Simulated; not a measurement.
# Pb4As2Ba2FeMoO6, PBE: a self-consistent calculation at fixed positions

Program: an electronic-structure code (development build), plane waves with its own PAW datasets. The cell is a stack of two films. It was generated, and needn't be a real material.

## Input

Lengths are in Å, energies in eV and positions fractional. Keys for the starting density, mixing and convergence are left out.

```yaml
crystal:
  lattice:
    - [6.323963, -0.120825, 0.103474]
    - [2.449014, 4.739589, 0.040649]
    - [0.193271, -0.002333, 11.386649]
  atoms:
    - { symbol: Pb, position: [0.610433, 0.867979, 0.416725] }
    - { symbol: Pb, position: [0.250295, 0.047643, 0.214822] }
    - { symbol: Pb, position: [0.810196, 0.258971, 0.31595] }
    - { symbol: Pb, position: [0.467001, 0.446742, 0.113785] }
    - { symbol: As, position: [0.863358, 0.7483, 0.101496] }
    - { symbol: As, position: [0.214867, 0.562705, 0.417918] }
    - { symbol: Ba, position: [0.163953, 0.845521, 0.620621] }
    - { symbol: Ba, position: [0.838723, 0.522169, 0.826224] }
    - { symbol: Fe, position: [0.516764, 0.167777, 0.712769] }
    - { symbol: Mo, position: [0.186504, 0.820875, 0.912673] }
    - { symbol: O, position: [0.300794, 0.000978, 0.828798] }
    - { symbol: O, position: [0.670906, 0.838896, 0.619879] }
    - { symbol: O, position: [0.690303, 0.332043, 0.609428] }
    - { symbol: O, position: [0.322655, 0.515648, 0.814771] }
    - { symbol: O, position: [0.15774, 0.344793, 0.619826] }
    - { symbol: O, position: [0.841108, 0.98546, 0.821927] }
kpoints:
  mp_grid: { grid: [3, 4, 2], shift: [0.0, 0.0, 0.0] }
magnetization:
  spin_polarized: false
scf:
  occupations: { method: fermi_dirac }
  lower_state_search: "off"
hamiltonian:
  pseudopotentials: { kind: paw }
  xc: pbe
basis:
  ecutwfc: 420
```

## Result

- Free energy: -82073.1084 eV per cell, -5129.5693 eV per atom (its zero depends on the PAW datasets)
- Energy extrapolated to zero smearing: -82072.8962 eV per cell
- Valence electrons: 172
- k-points at the start of the run: 14
- Spin: not polarised

Electrons near each atom are the smooth valence density's integral over a sphere (radii in Å: Pb 1.40, As 1.40, Ba 1.40, Fe 1.40, Mo 1.40, O 0.95). The spheres may overlap, only waves up to 11 Å⁻¹ are summed, and the values aren't ionic charges.

| Atom | Electrons |
|---|---|
| Pb 1 | 11.93 |
| Pb 2 | 12.04 |
| Pb 3 | 12.03 |
| Pb 4 | 11.99 |
| As 5 | 13.71 |
| As 6 | 13.72 |
| Ba 7 | 7.47 |
| Ba 8 | 7.39 |
| Fe 9 | 15.63 |
| Mo 10 | 13.39 |
| O 11 | 5.77 |
| O 12 | 5.52 |
| O 13 | 5.40 |
| O 14 | 5.67 |
| O 15 | 5.44 |
| O 16 | 5.55 |

Long-wave Fourier components of the smooth valence density, as its integral over the cell times exp(-iG·r), in electrons:

| h k l | d, Å | Re | Im |
|---|---|---|---|
| 0 0 1 | 11.382 | -5.10 | 7.98 |
| 0 0 2 | 5.691 | -19.8 | -0.65 |
| 1 0 0 | 5.672 | -9.30 | -7.89 |
| 1 0 1 | 5.138 | 13.1 | -10.9 |
| 1 0 -1 | 5.017 | 4.15 | 2.48 |
| 1 1 0 | 4.868 | 3.31 | 21.0 |
| 0 1 0 | 4.785 | 6.07 | 8.17 |
| 1 1 1 | 4.519 | -0.67 | -4.00 |
| 1 1 -1 | 4.434 | 21.8 | -1.16 |
| 0 1 1 | 4.412 | 4.55 | 19.9 |
| 0 1 -1 | 4.411 | -2.42 | 3.42 |
| 1 0 2 | 4.078 | 17.8 | 7.80 |
| 1 0 -2 | 3.959 | -1.62 | -11.5 |
| 0 0 3 | 3.794 | -5.92 | -17.1 |

This state isn't known to be the ground state.
